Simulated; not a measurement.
# Ni2Se2, r2SCAN: a self-consistent calculation at fixed positions

Program: an electronic-structure code (development build), plane waves with its own PAW datasets. The cell is a known structure type with other elements put in, at an estimated volume. It was generated, and needn't be a real material.

## Input

Lengths are in Å, energies in eV and positions fractional. Keys for the starting density, mixing and convergence are left out.

```yaml
crystal:
  lattice:
    - [5.20743881, 2.60371941, 2.60371941]
    - [2.60371941, 5.20743881, 2.60371941]
    - [2.60371941, 2.60371941, 5.20743881]
  atoms:
    - { symbol: Ni, position: [0.0, 0.0, 0.0], spin: 2.0 }
    - { symbol: Ni, position: [0.5, 0.5, 0.5], spin: -2.0 }
    - { symbol: Se, position: [0.25, 0.25, 0.25] }
    - { symbol: Se, position: [0.75, 0.75, 0.75] }
kpoints:
  mp_grid: { grid: [6, 6, 6], shift: [0.0, 0.0, 0.0] }
magnetization:
  spin_polarized: true
scf:
  occupations: { method: gaussian, width: 0.0714 }
hamiltonian:
  pseudopotentials: { kind: paw }
  xc: r2scan
basis:
  ecutwfc: 500
```

## Result

- Free energy: -22647.8753 eV per cell, -5661.9688 eV per atom (its zero depends on the PAW datasets)
- Energy extrapolated to zero smearing: -22647.8749 eV per cell
- Valence electrons: 68
- k-points at the start of the run: 32
- Spin: collinear
- Total spin moment of the cell: about 0.0 μB

Electrons near each atom are the smooth valence density's integral over a sphere (radii in Å: Ni 1.38, Se 1.40). The spheres may overlap, only waves up to 11 Å⁻¹ are summed, and the values aren't ionic charges. The spin moments are the program's own, from other spheres that don't overlap.

| Atom | Electrons | Spin moment, μB |
|---|---|---|
| Ni 1 | 17.21 | 1.27 |
| Ni 2 | 17.21 | -1.27 |
| Se 3 | 15.08 | 0.00 |
| Se 4 | 15.08 | 0.00 |

Long-wave Fourier components of the smooth valence density, as the integral over the cell of the density times exp(-iG·r), in electrons:

| h k l | d, Å | Re | Im |
|---|---|---|---|
| 2 2 2 | 3.006 | 5.25 | 0.00 |
| 0 1 1 | 3.006 | 5.24 | 0.00 |
| 1 0 1 | 3.006 | 5.24 | 0.00 |
| 1 1 0 | 3.006 | 5.24 | 0.00 |
| 1 1 2 | 2.604 | 44.8 | 0.00 |
| 1 2 1 | 2.604 | 44.8 | 0.00 |
| 2 1 1 | 2.604 | 44.8 | 0.00 |
| 2 3 3 | 1.841 | 33.8 | 0.00 |
| 3 2 3 | 1.841 | 33.8 | 0.00 |
| 3 3 2 | 1.841 | 33.8 | 0.00 |
| 0 1 -1 | 1.841 | 33.8 | 0.00 |
| 1 0 -1 | 1.841 | 33.8 | 0.00 |
| 1 -1 0 | 1.841 | 33.8 | 0.00 |
| 3 3 4 | 1.570 | 4.83 | 0.00 |

This state isn't known to be the ground state.
